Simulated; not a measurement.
# Pb2CoTeO6, PBE: a self-consistent calculation at fixed positions

Program: an electronic-structure code (development build), plane waves with its own PAW datasets. The cell is strained, with displaced atoms. It was generated, and needn't be a real material.

## Input

Lengths are in Å, energies in eV and positions fractional. Keys for the starting density, mixing and convergence are left out.

```yaml
crystal:
  lattice:
    - [-2.831807, 2.832085, 3.949685]
    - [2.8108, -2.836946, 3.938264]
    - [2.839293, 2.844432, -3.953123]
  atoms:
    - { symbol: Pb, position: [0.253071, 0.76094, 0.520471] }
    - { symbol: Pb, position: [0.749568, 0.245559, 0.491637] }
    - { symbol: Co, position: [0.974566, 0.965186, 0.993634] }
    - { symbol: Te, position: [0.513488, 0.505776, 0.028807] }
    - { symbol: O, position: [0.248606, 0.244578, 0.521156] }
    - { symbol: O, position: [0.252061, 0.717961, 0.979881] }
    - { symbol: O, position: [0.739513, 0.722415, 0.429415] }
    - { symbol: O, position: [0.741982, 0.25473, 0.98698] }
    - { symbol: O, position: [0.268781, 0.242787, 0.010474] }
    - { symbol: O, position: [0.747559, 0.709517, 0.990671] }
kpoints:
  mp_grid: { grid: [4, 4, 5], shift: [0.5, 0.5, 0.5] }
magnetization:
  spin_polarized: false
scf:
  occupations: { method: fermi_dirac }
  lower_state_search: "off"
hamiltonian:
  pseudopotentials: { kind: paw }
  xc: pbe
basis:
  ecutwfc: 420
```

## Result

- Free energy: -39314.9013 eV per cell, -3931.4901 eV per atom (its zero depends on the PAW datasets)
- Energy extrapolated to zero smearing: -39314.8333 eV per cell
- Valence electrons: 97
- k-points at the start of the run: 40
- Spin: not polarised

Electrons near each atom are the smooth valence density's integral over a sphere (radii in Å: Pb 1.40, Co 1.39, Te 1.40, O 0.95). The spheres may overlap, only waves up to 11 Å⁻¹ are summed, and the values aren't ionic charges.

| Atom | Electrons |
|---|---|
| Pb 1 | 11.75 |
| Pb 2 | 11.77 |
| Co 3 | 16.58 |
| Te 4 | 16.24 |
| O 5 | 5.64 |
| O 6 | 5.73 |
| O 7 | 6.03 |
| O 8 | 5.72 |
| O 9 | 5.70 |
| O 10 | 5.79 |

Long-wave Fourier components of the smooth valence density, as its integral over the cell times exp(-iG·r), in electrons:

| h k l | d, Å | Re | Im |
|---|---|---|---|
| 0 1 -1 | 4.610 | -0.46 | 0.97 |
| 1 0 0 | 4.605 | 0.83 | 3.30 |
| 1 0 -1 | 4.605 | -2.46 | 0.98 |
| 0 1 0 | 4.582 | 0.14 | 3.14 |
| 0 0 1 | 4.010 | 17.0 | -1.25 |
| 1 -1 0 | 3.999 | 16.5 | -3.63 |
| 1 1 -1 | 3.944 | 15.7 | 3.95 |
| 1 -1 1 | 2.838 | 26.1 | -5.44 |
| 1 -1 -1 | 2.825 | 26.5 | 2.21 |
| 1 1 -2 | 2.818 | 26.2 | 5.81 |
| 2 0 -1 | 2.812 | 25.4 | 4.49 |
| 1 1 0 | 2.805 | 25.1 | 1.89 |
| 0 2 -1 | 2.804 | 25.5 | 2.93 |
| 0 1 -2 | 2.419 | 5.56 | -1.58 |

This state isn't known to be the ground state.
